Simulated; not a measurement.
# Sr6Mo2O6N2, r2SCAN: a self-consistent calculation at fixed positions

Program: an electronic-structure code (development build), plane waves with its own PAW datasets. The cell is a known structure type with other elements put in, at an estimated volume. It was generated, and needn't be a real material.

## Input

Lengths are in Å, energies in eV and positions fractional. Keys for the starting density, mixing and convergence are left out.

```yaml
crystal:
  lattice:
    - [7.937748, 0.0, 0.0]
    - [0.0, 6.846161, 0.0]
    - [0.0, 0.0, 6.17664]
  atoms:
    - { symbol: Sr, position: [0.244, 0.3277, 0.984] }
    - { symbol: Sr, position: [0.256, 0.6723, 0.484] }
    - { symbol: Sr, position: [0.756, 0.3277, 0.984] }
    - { symbol: Sr, position: [0.744, 0.6723, 0.484] }
    - { symbol: Mo, position: [0.0, 0.8257, 0.0] }
    - { symbol: Mo, position: [0.5, 0.1743, 0.5] }
    - { symbol: O, position: [0.2056, 0.6902, 0.8975] }
    - { symbol: O, position: [0.2944, 0.3098, 0.3975] }
    - { symbol: O, position: [0.7944, 0.6902, 0.8975] }
    - { symbol: O, position: [0.7056, 0.3098, 0.3975] }
    - { symbol: Sr, position: [0.5, 0.8386, 0.981] }
    - { symbol: Sr, position: [0.0, 0.1614, 0.481] }
    - { symbol: "N", position: [0.5, 0.173, 0.8194] }
    - { symbol: "N", position: [0.0, 0.827, 0.3194] }
    - { symbol: O, position: [0.0, 0.101, 0.8975] }
    - { symbol: O, position: [0.5, 0.899, 0.3975] }
kpoints:
  mp_grid: { grid: [3, 3, 3], shift: [0.0, 0.0, 0.5] }
magnetization:
  spin_polarized: false
scf:
  occupations: { method: fermi_dirac }
  lower_state_search: "off"
hamiltonian:
  pseudopotentials: { kind: paw }
  xc: r2scan
basis:
  ecutwfc: 500
```

## Result

- Free energy: -35459.4637 eV per cell, -2216.2165 eV per atom (its zero depends on the PAW datasets)
- Energy extrapolated to zero smearing: -35459.1906 eV per cell
- Valence electrons: 134
- k-points at the start of the run: 8
- Spin: not polarised

Electrons near each atom are the smooth valence density's integral over a sphere (radii in Å: Sr 1.40, Mo 1.40, O 0.95, N 1.02). The spheres may overlap, only waves up to 11 Å⁻¹ are summed, and the values aren't ionic charges.

| Atom | Electrons |
|---|---|
| Sr 1 | 8.07 |
| Sr 2 | 8.07 |
| Sr 3 | 8.07 |
| Sr 4 | 8.07 |
| Mo 5 | 12.98 |
| Mo 6 | 12.98 |
| O 7 | 5.67 |
| O 8 | 5.67 |
| O 9 | 5.67 |
| O 10 | 5.67 |
| Sr 11 | 8.07 |
| Sr 12 | 8.07 |
| N 13 | 4.81 |
| N 14 | 4.81 |
| O 15 | 5.67 |
| O 16 | 5.67 |

Long-wave Fourier components of the smooth valence density, as its integral over the cell times exp(-iG·r), in electrons:

| h k l | d, Å | Re | Im |
|---|---|---|---|
| 0 1 0 | 6.846 | 9.51 | 0.00 |
| 1 1 0 | 5.184 | 0.00 | 13.6 |
| 1 -1 0 | 5.184 | 0.00 | -13.6 |
| 1 0 1 | 4.875 | 18.4 | 0.32 |
| 1 0 -1 | 4.875 | 18.4 | -0.32 |
| 0 1 1 | 4.586 | -0.04 | 13.8 |
| 0 1 -1 | 4.586 | 0.04 | 13.8 |
| 1 1 1 | 3.971 | 5.35 | -0.56 |
| 1 1 -1 | 3.971 | 5.35 | 0.56 |
| 1 -1 1 | 3.971 | 5.35 | -0.56 |
| 1 -1 -1 | 3.971 | 5.35 | 0.56 |
| 2 0 0 | 3.969 | 8.38 | 0.00 |
| 2 1 0 | 3.434 | 41.3 | 0.00 |
| 2 -1 0 | 3.434 | 41.3 | 0.00 |

This state isn't known to be the ground state.
